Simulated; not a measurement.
# Rh2Te2, a composed functional: a self-consistent calculation at fixed positions

Program: an electronic-structure code (development build), plane waves with its own PAW datasets. The cell is a known structure type with other elements put in, at an estimated volume. It was generated, and needn't be a real material.

## Input

Lengths are in Å, energies in eV and positions fractional. Keys for the starting density, mixing and convergence are left out.

```yaml
crystal:
  lattice:
    - [3.86673462, 0.0, 0.0]
    - [-1.93336781, 3.34869207, 0.0]
    - [-1.93336781, 1.11623036, 6.49822138]
  atoms:
    - { symbol: Rh, position: [0.37, 0.63, 0.11], spin: 1.0 }
    - { symbol: Rh, position: [0.63, 0.37, 0.89], spin: 1.0 }
    - { symbol: Te, position: [0.098, 0.902, 0.294] }
    - { symbol: Te, position: [0.902, 0.098, 0.706] }
kpoints:
  mp_grid: { grid: [3, 3, 2], shift: [0, 0, 0] }
magnetization:
  spin_polarized: true
scf:
  occupations: { method: fermi_dirac }
hamiltonian:
  pseudopotentials: { kind: paw }
  xc:
    exchange: pbe
    correlation: pbe
    exx: { coeff: 0.319, omega: 0.134 }
basis:
  ecutwfc: 420
```

## Result

The hybrid ran on the mesh above. Its free energy and density were then corrected to a 5×5×3 mesh, by adding the change that a PBE run showed between the two meshes.

- Free energy: -26782.7693 eV per cell, -6695.6923 eV per atom (its zero depends on the PAW datasets)
- Valence electrons: 66
- k-points at the start of the run: 8
- Spin: collinear
- Total spin moment of the cell: about -0.2 μB

Electrons near each atom are the smooth valence density's integral over a sphere (radii in Å: Rh 1.40, Te 1.40). The spheres may overlap, only waves up to 11 Å⁻¹ are summed, and the values aren't ionic charges. The spin moments are the program's own, from other spheres that don't overlap.

| Atom | Electrons | Spin moment, μB |
|---|---|---|
| Rh 1 | 16.56 | -0.06 |
| Rh 2 | 16.56 | -0.06 |
| Te 3 | 14.15 | -0.01 |
| Te 4 | 14.15 | -0.01 |

Long-wave Fourier components of the smooth valence density, as the integral over the cell of the density times exp(-iG·r), in electrons:

| h k l | d, Å | Re | Im |
|---|---|---|---|
| 0 0 1 | 6.498 | 15.9 | 0.00 |
| 1 0 0 | 3.300 | 0.55 | 0.00 |
| 1 -1 -1 | 3.300 | 0.56 | 0.00 |
| 0 1 0 | 3.300 | 0.55 | 0.00 |
| 0 0 2 | 3.249 | -12.8 | 0.00 |
| 1 0 -1 | 3.167 | 5.15 | 0.00 |
| 1 -1 0 | 3.167 | 5.15 | 0.00 |
| 0 1 1 | 3.167 | 5.15 | 0.00 |
| 1 0 1 | 2.760 | -33.2 | 0.00 |
| 1 -1 -2 | 2.760 | -33.2 | 0.00 |
| 0 1 -1 | 2.760 | -33.2 | 0.00 |
| 0 1 2 | 2.540 | -4.99 | 0.00 |
| 1 0 -2 | 2.540 | -4.99 | 0.00 |
| 1 -1 1 | 2.540 | -4.99 | 0.00 |

This state isn't known to be the ground state. The atoms' spin moments are those before the correction to the finer mesh.
